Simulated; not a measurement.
# Ge9Cs3Hg2, a composed functional: a self-consistent calculation at fixed positions

Program: an electronic-structure code (development build), plane waves with its own PAW datasets. The cell is a known structure type with other elements put in, then strained and with its atoms displaced. It was generated, and needn't be a real material.

## Input

Lengths are in Å, energies in eV and positions fractional. Keys for the starting density, mixing and convergence are left out.

```yaml
crystal:
  lattice:
    - [3.642442, 6.322949, -0.048165]
    - [-3.616643, 6.308054, -0.074047]
    - [0.032035, -0.087332, 9.000123]
  atoms:
    - { symbol: Ge, position: [0.490106, 0.002658, 0.997418] }
    - { symbol: Ge, position: [0.512543, 0.491183, 0.001929] }
    - { symbol: Ge, position: [0.993919, 0.50394, 0.007246] }
    - { symbol: Ge, position: [0.334911, 0.83623, 0.336286] }
    - { symbol: Ge, position: [0.835692, 0.339482, 0.337201] }
    - { symbol: Ge, position: [0.821853, 0.840657, 0.34632] }
    - { symbol: Ge, position: [0.175523, 0.169514, 0.654797] }
    - { symbol: Ge, position: [0.165499, 0.673038, 0.661134] }
    - { symbol: Ge, position: [0.669187, 0.15929, 0.660954] }
    - { symbol: Cs, position: [0.669615, 0.66551, 0.660277] }
    - { symbol: Cs, position: [0.336456, 0.32829, 0.325136] }
    - { symbol: Hg, position: [0.671791, 0.666014, 0.188079] }
    - { symbol: Hg, position: [0.330938, 0.344752, 0.804692] }
    - { symbol: Cs, position: [0.99498, 0.000347, 0.002584] }
kpoints:
  mp_grid: { grid: [3, 3, 2], shift: [0.0, 0.5, 0.0] }
magnetization:
  spin_polarized: false
scf:
  occupations: { method: fermi_dirac }
  lower_state_search: "off"
hamiltonian:
  pseudopotentials: { kind: paw }
  xc:
    exchange: { pbe: { weight: 1.0, kappa: 1.015, mu: 0.2531 } }
    correlation: lda
basis:
  ecutwfc: 420
```

## Result

- Free energy: -84387.3876 eV per cell, -6027.6705 eV per atom (its zero depends on the PAW datasets)
- Energy extrapolated to zero smearing: -84387.2255 eV per cell
- Valence electrons: 193
- k-points at the start of the run: 10
- Spin: not polarised

Electrons near each atom are the smooth valence density's integral over a sphere (radii in Å: Ge 1.40, Cs 1.40, Hg 1.40). The spheres may overlap, only waves up to 11 Å⁻¹ are summed, and the values aren't ionic charges.

| Atom | Electrons |
|---|---|
| Ge 1 | 12.63 |
| Ge 2 | 12.68 |
| Ge 3 | 12.66 |
| Ge 4 | 12.62 |
| Ge 5 | 12.65 |
| Ge 6 | 12.65 |
| Ge 7 | 12.65 |
| Ge 8 | 12.65 |
| Ge 9 | 12.62 |
| Cs 10 | 6.75 |
| Cs 11 | 6.75 |
| Hg 12 | 19.04 |
| Hg 13 | 18.96 |
| Cs 14 | 6.74 |

Long-wave Fourier components of the smooth valence density, as its integral over the cell times exp(-iG·r), in electrons:

| h k l | d, Å | Re | Im |
|---|---|---|---|
| 0 0 1 | 8.999 | 10.5 | -0.87 |
| 1 1 0 | 6.315 | -19.4 | -0.31 |
| 1 0 0 | 6.305 | -18.1 | 1.38 |
| 0 1 0 | 6.282 | -17.6 | 0.16 |
| 1 1 -1 | 5.217 | 24.0 | -2.53 |
| 0 1 -1 | 5.190 | -51.1 | -0.37 |
| 1 0 -1 | 5.172 | -51.3 | 1.23 |
| 1 0 1 | 5.155 | 21.0 | 0.42 |
| 1 1 1 | 5.122 | -51.3 | 0.51 |
| 0 1 1 | 5.113 | 17.2 | -0.15 |
| 0 0 2 | 4.499 | -18.1 | -2.92 |
| 1 1 -2 | 3.698 | 7.47 | -3.03 |
| 0 1 -2 | 3.686 | -3.02 | -1.03 |
| 1 0 -2 | 3.668 | -3.01 | 3.14 |

This state isn't known to be the ground state.
